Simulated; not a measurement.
# Rb2F6Ge, a composed functional: a self-consistent calculation at fixed positions

Program: an electronic-structure code (development build), plane waves with its own PAW datasets. The cell is a known structure type with other elements put in, at an estimated volume, with no exact symmetry. It was generated, and needn't be a real material.

## Input

Lengths are in Å, energies in eV and positions fractional. Keys for the starting density, mixing and convergence are left out.

```yaml
crystal:
  lattice:
    - [5.75947264, -0.08768962, -0.09159688]
    - [-2.9556775, 5.12449777, -0.00422648]
    - [-0.07538581, -0.04754059, 4.76235184]
  atoms:
    - { symbol: Rb, position: [0.319397, 0.670115, 0.675538] }
    - { symbol: Rb, position: [0.634827, 0.305012, 0.259497] }
    - { symbol: F, position: [0.143569, 0.853217, 0.208957] }
    - { symbol: F, position: [0.139825, 0.2947, 0.204521] }
    - { symbol: F, position: [0.707832, 0.879501, 0.217342] }
    - { symbol: F, position: [0.842905, 0.145931, 0.770803] }
    - { symbol: F, position: [0.272172, 0.128875, 0.794551] }
    - { symbol: F, position: [0.859791, 0.703326, 0.781769] }
    - { symbol: Ge, position: [0.9772, 0.970617, 0.030729] }
kpoints:
  mp_grid: { grid: [4, 4, 4], shift: [0.5, 0.0, 0.5] }
magnetization:
  spin_polarized: false
scf:
  occupations: { method: gaussian, width: 0.0762 }
  lower_state_search: "off"
hamiltonian:
  pseudopotentials: { kind: paw }
  xc: { exchange: r2scan, correlation: pbesol }
basis:
  ecutwfc: 500
```

## Result

- Free energy: -15754.0858 eV per cell, -1750.4540 eV per atom (its zero depends on the PAW datasets)
- Energy extrapolated to zero smearing: -15754.0858 eV per cell
- Valence electrons: 74
- k-points at the start of the run: 32
- Spin: not polarised

Electrons near each atom are the smooth valence density's integral over a sphere (radii in Å: Rb 1.40, F 0.96, Ge 1.40). The spheres may overlap, only waves up to 11 Å⁻¹ are summed, and the values aren't ionic charges.

| Atom | Electrons |
|---|---|
| Rb 1 | 7.47 |
| Rb 2 | 7.47 |
| F 3 | 6.89 |
| F 4 | 6.79 |
| F 5 | 6.89 |
| F 6 | 6.75 |
| F 7 | 6.78 |
| F 8 | 6.80 |
| Ge 9 | 15.83 |

Long-wave Fourier components of the smooth valence density, as its integral over the cell times exp(-iG·r), in electrons:

| h k l | d, Å | Re | Im |
|---|---|---|---|
| 0 1 0 | 5.078 | 19.5 | 1.27 |
| 1 -1 0 | 5.074 | 15.2 | -0.45 |
| 1 0 0 | 4.943 | 17.7 | 0.77 |
| 0 0 1 | 4.760 | 16.6 | -2.47 |
| 0 1 -1 | 3.509 | 15.4 | 2.40 |
| 1 -1 -1 | 3.503 | 13.9 | -0.68 |
| 1 0 -1 | 3.495 | 12.6 | 1.87 |
| 1 -1 1 | 3.441 | 13.8 | -4.35 |
| 0 1 1 | 3.438 | 11.5 | -2.65 |
| 1 0 1 | 3.366 | 14.1 | 1.72 |
| 1 -2 0 | 2.958 | 7.11 | -1.22 |
| 1 1 0 | 2.880 | 8.19 | 4.76 |
| 2 -1 0 | 2.878 | 7.50 | 0.16 |
| 0 2 0 | 2.539 | -7.25 | 2.33 |

This state isn't known to be the ground state.
